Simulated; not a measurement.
# RbClO3, PBE: a self-consistent calculation at fixed positions

Program: an electronic-structure code (development build), plane waves with its own PAW datasets. The cell is a known structure type with other elements put in, at an estimated volume. It was generated, and needn't be a real material.

## Input

Lengths are in Å, energies in eV and positions fractional. Keys for the starting density, mixing and convergence are left out.

```yaml
crystal:
  lattice:
    - [3.182638, 1.837498, 2.726179]
    - [-3.182638, 1.837498, 2.726179]
    - [0.0, -3.674996, 2.726179]
  atoms:
    - { symbol: Rb, position: [0.0, 0.0, 0.0] }
    - { symbol: Cl, position: [0.4652, 0.4652, 0.4652] }
    - { symbol: O, position: [0.5216, 0.1505, 0.5216] }
    - { symbol: O, position: [0.5216, 0.5216, 0.1505] }
    - { symbol: O, position: [0.1505, 0.5216, 0.5216] }
kpoints:
  mp_grid: { grid: [4, 4, 4], shift: [0.0, 0.0, 0.0] }
magnetization:
  spin_polarized: false
scf:
  occupations: { method: fermi_dirac, width: 0.1126 }
  lower_state_search: "off"
hamiltonian:
  pseudopotentials: { kind: paw }
  xc: pbe
basis:
  ecutwfc: 420
```

## Result

- Free energy: -6045.1837 eV per cell, -1209.0367 eV per atom (its zero depends on the PAW datasets)
- Energy extrapolated to zero smearing: -6045.1837 eV per cell
- Valence electrons: 34
- k-points at the start of the run: 13
- Spin: not polarised

Electrons near each atom are the smooth valence density's integral over a sphere (radii in Å: Rb 1.40, Cl 1.28, O 0.95). The spheres may overlap, only waves up to 11 Å⁻¹ are summed, and the values aren't ionic charges.

| Atom | Electrons |
|---|---|
| Rb 1 | 7.43 |
| Cl 2 | 9.30 |
| O 3 | 5.91 |
| O 4 | 5.91 |
| O 5 | 5.91 |

Long-wave Fourier components of the smooth valence density, as its integral over the cell times exp(-iG·r), in electrons:

| h k l | d, Å | Re | Im |
|---|---|---|---|
| 1 0 0 | 4.571 | -6.02 | -3.87 |
| 0 0 1 | 4.571 | -6.02 | -3.87 |
| 0 1 0 | 4.571 | -6.02 | -3.87 |
| 1 0 1 | 3.284 | 7.97 | 8.41 |
| 0 1 1 | 3.284 | 7.97 | 8.41 |
| 1 1 0 | 3.284 | 7.97 | 8.41 |
| 1 0 -1 | 3.183 | 6.09 | 0.00 |
| 1 -1 0 | 3.183 | 6.09 | 0.00 |
| 0 1 -1 | 3.183 | 6.09 | 0.00 |
| 1 1 1 | 2.726 | 5.77 | -13.1 |
| 1 -1 1 | 2.612 | 8.79 | -4.49 |
| 1 -1 -1 | 2.612 | 8.79 | 4.49 |
| 1 1 -1 | 2.612 | 8.79 | -4.49 |
| 2 0 0 | 2.285 | 10.1 | -4.65 |

This state isn't known to be the ground state.
